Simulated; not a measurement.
# Mn, PBE: a self-consistent calculation at fixed positions

Program: an electronic-structure code (development build), plane waves with its own PAW datasets. The cell is a known structure type with other elements put in, then strained and with its atoms displaced. It was generated, and needn't be a real material.

## Input

Lengths are in Å, energies in eV and positions fractional. Keys for the starting density, mixing and convergence are left out.

```yaml
crystal:
  lattice:
    - [-1.528135, 1.569831, 1.539249]
    - [1.527024, -1.581425, 1.549732]
    - [1.516972, 1.570262, -1.550843]
  atoms:
    - { symbol: Mn, position: [0.968673, 0.93604, 0.007123] }
kpoints:
  mp_grid: { grid: [8, 8, 8], shift: [0.0, 0.0, 0.5] }
magnetization:
  spin_polarized: false
scf:
  occupations: { method: fermi_dirac }
  lower_state_search: "off"
hamiltonian:
  pseudopotentials: { kind: paw }
  xc: pbe
basis:
  ecutwfc: 420
```

## Result

- Free energy: -3898.0120 eV per cell, -3898.0120 eV per atom (its zero depends on the PAW datasets)
- Energy extrapolated to zero smearing: -3897.9575 eV per cell
- Valence electrons: 15
- k-points at the start of the run: 256
- Spin: not polarised

Electrons near each atom are the smooth valence density's integral over a sphere (radii in Å: Mn 1.40). The spheres may overlap, only waves up to 11 Å⁻¹ are summed, and the values aren't ionic charges.

| Atom | Electrons |
|---|---|
| Mn 1 | 14.34 |

Long-wave Fourier components of the smooth valence density, as its integral over the cell times exp(-iG·r), in electrons:

| h k l | d, Å | Re | Im |
|---|---|---|---|
| 0 1 -1 | 2.210 | 7.38 | 3.53 |
| 1 0 0 | 2.194 | 7.96 | 1.59 |
| 1 -1 0 | 2.193 | 7.94 | -1.65 |
| 0 0 1 | 2.178 | 8.06 | -0.36 |
| 1 0 -1 | 2.169 | 7.80 | 1.92 |
| 0 1 0 | 2.167 | 7.39 | 3.14 |
| 1 -1 1 | 1.570 | 5.36 | -1.37 |
| 1 1 -1 | 1.544 | 4.32 | 3.24 |
| 1 -1 -1 | 1.522 | 5.21 | -0.84 |
| 1 -2 1 | 1.278 | 3.12 | -2.38 |
| 0 1 -2 | 1.272 | 3.43 | 1.83 |
| 2 -1 0 | 1.272 | 3.88 | -0.03 |
| 0 2 -1 | 1.266 | 2.54 | 2.88 |
| 1 0 1 | 1.265 | 3.80 | 0.58 |

This state isn't known to be the ground state.
